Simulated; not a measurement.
# Bi2N6Al2, PBE: a self-consistent calculation at fixed positions

Program: an electronic-structure code (development build), plane waves with its own PAW datasets. The cell is a known structure type with other elements put in, at an estimated volume. It was generated, and needn't be a real material.

## Input

Lengths are in Å, energies in eV and positions fractional. Keys for the starting density, mixing and convergence are left out.

```yaml
crystal:
  lattice:
    - [2.725815, 4.721245, 0.0]
    - [-2.725815, 4.721245, 0.0]
    - [0.0, -3.147497, 4.527711]
  atoms:
    - { symbol: Bi, position: [0.0, 0.0, 0.0] }
    - { symbol: Bi, position: [0.5, 0.5, 0.5] }
    - { symbol: "N", position: [0.4907, 0.4354, 0.8743] }
    - { symbol: "N", position: [0.9482, 0.4907, 0.8743] }
    - { symbol: "N", position: [0.4354, 0.9482, 0.8743] }
    - { symbol: "N", position: [0.4482, 0.9354, 0.3743] }
    - { symbol: "N", position: [0.9354, 0.9907, 0.3743] }
    - { symbol: "N", position: [0.9907, 0.4482, 0.3743] }
    - { symbol: Al, position: [0.2222, 0.2222, 0.6666] }
    - { symbol: Al, position: [0.7222, 0.7222, 0.1666] }
kpoints:
  mp_grid: { grid: [4, 4, 4], shift: [0.0, 0.0, 0.5] }
magnetization:
  spin_polarized: false
scf:
  occupations: { method: cold, width: 0.0949 }
  lower_state_search: "off"
hamiltonian:
  pseudopotentials: { kind: paw }
  xc: pbe
basis:
  ecutwfc: 420
```

## Result

- Free energy: -28164.3036 eV per cell, -2816.4304 eV per atom (its zero depends on the PAW datasets)
- Energy extrapolated to zero smearing: -28164.2980 eV per cell
- Valence electrons: 66
- k-points at the start of the run: 10
- Spin: not polarised

Electrons near each atom are the smooth valence density's integral over a sphere (radii in Å: Bi 1.40, N 1.02, Al 1.40). The spheres may overlap, only waves up to 11 Å⁻¹ are summed, and the values aren't ionic charges.

| Atom | Electrons |
|---|---|
| Bi 1 | 12.77 |
| Bi 2 | 12.77 |
| N 3 | 4.78 |
| N 4 | 4.78 |
| N 5 | 4.78 |
| N 6 | 4.78 |
| N 7 | 4.78 |
| N 8 | 4.78 |
| Al 9 | 3.84 |
| Al 10 | 3.84 |

Long-wave Fourier components of the smooth valence density, as its integral over the cell times exp(-iG·r), in electrons:

| h k l | d, Å | Re | Im |
|---|---|---|---|
| 1 1 0 | 3.877 | 11.2 | -5.51 |
| 0 1 -1 | 3.877 | 11.2 | 5.51 |
| 1 0 -1 | 3.877 | 11.2 | 5.51 |
| 0 1 1 | 2.757 | 11.1 | -4.38 |
| 1 0 1 | 2.757 | 11.1 | -4.38 |
| 1 1 -2 | 2.757 | 11.1 | 4.38 |
| 1 2 -1 | 2.726 | 8.45 | 0.00 |
| 2 1 -1 | 2.726 | 8.45 | 0.00 |
| 1 -1 0 | 2.726 | 8.45 | 0.00 |
| 1 2 0 | 2.335 | 2.58 | -2.54 |
| 2 1 0 | 2.335 | -2.58 | 2.54 |
| 1 2 -2 | 2.335 | -2.58 | -2.54 |
| 1 -1 1 | 2.335 | 2.58 | -2.54 |
| 1 -1 -1 | 2.335 | -2.58 | -2.54 |

This state isn't known to be the ground state.
